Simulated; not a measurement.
# ZrEuSi2O7, PBE: a self-consistent calculation at fixed positions

Program: an electronic-structure code (development build), plane waves with its own PAW datasets. The cell is a known structure type with other elements put in, then strained and with its atoms displaced. It was generated, and needn't be a real material.

## Input

Lengths are in Å, energies in eV and positions fractional. Keys for the starting density, mixing and convergence are left out.

```yaml
crystal:
  lattice:
    - [3.459839, 4.338323, -0.035715]
    - [3.499619, -4.369802, -0.091588]
    - [1.049606, -0.033972, -4.820473]
  atoms:
    - { symbol: Zr, position: [0.315571, 0.696078, 0.506008] }
    - { symbol: Eu, position: [0.705474, 0.289809, 0.503697] }
    - { symbol: Si, position: [0.201568, 0.222682, 0.085286] }
    - { symbol: Si, position: [0.782516, 0.796431, 0.920046] }
    - { symbol: O, position: [0.94034, 0.060809, 0.005794] }
    - { symbol: O, position: [0.374028, 0.375514, 0.779172] }
    - { symbol: O, position: [0.62117, 0.619102, 0.22429] }
    - { symbol: O, position: [0.340927, 0.043374, 0.249232] }
    - { symbol: O, position: [0.975975, 0.656305, 0.729716] }
    - { symbol: O, position: [0.119693, 0.415103, 0.303312] }
    - { symbol: O, position: [0.582265, 0.886308, 0.706137] }
kpoints:
  mp_grid: { grid: [4, 4, 4], shift: [0.0, 0.0, 0.0] }
magnetization:
  spin_polarized: false
scf:
  occupations: { method: fermi_dirac }
  lower_state_search: "off"
hamiltonian:
  pseudopotentials: { kind: paw }
  xc: pbe
basis:
  ecutwfc: 420
```

## Result

- Free energy: -18202.4800 eV per cell, -1654.7709 eV per atom (its zero depends on the PAW datasets)
- Energy extrapolated to zero smearing: -18202.0558 eV per cell
- Valence electrons: 79
- k-points at the start of the run: 36
- Spin: not polarised

Electrons near each atom are the smooth valence density's integral over a sphere (radii in Å: Zr 1.40, Eu 1.40, Si 1.40, O 0.95). The spheres may overlap, only waves up to 11 Å⁻¹ are summed, and the values aren't ionic charges.

| Atom | Electrons |
|---|---|
| Zr 1 | 10.31 |
| Eu 2 | 14.94 |
| Si 3 | 6.72 |
| Si 4 | 5.92 |
| O 5 | 5.91 |
| O 6 | 5.84 |
| O 7 | 5.82 |
| O 8 | 5.87 |
| O 9 | 5.80 |
| O 10 | 5.81 |
| O 11 | 5.84 |

Long-wave Fourier components of the smooth valence density, as its integral over the cell times exp(-iG·r), in electrons:

| h k l | d, Å | Re | Im |
|---|---|---|---|
| 0 1 0 | 5.362 | -6.55 | -3.06 |
| 1 0 0 | 5.330 | -7.31 | 1.84 |
| 0 0 1 | 4.800 | -14.6 | 0.35 |
| 1 -1 0 | 4.354 | -5.43 | 3.44 |
| 0 1 1 | 3.971 | 4.42 | 1.79 |
| 1 0 1 | 3.922 | 4.52 | -2.74 |
| 1 1 0 | 3.386 | 3.77 | 0.28 |
| 1 0 -1 | 3.294 | 13.1 | -1.89 |
| 0 1 -1 | 3.280 | 14.2 | 1.68 |
| 1 -1 -1 | 3.245 | 22.0 | 3.60 |
| 1 -1 1 | 3.205 | 21.1 | 0.77 |
| 1 1 1 | 3.127 | -24.2 | 0.04 |
| 0 2 0 | 2.681 | -4.83 | -0.03 |
| 1 -2 0 | 2.674 | 4.84 | -0.71 |

This state isn't known to be the ground state.
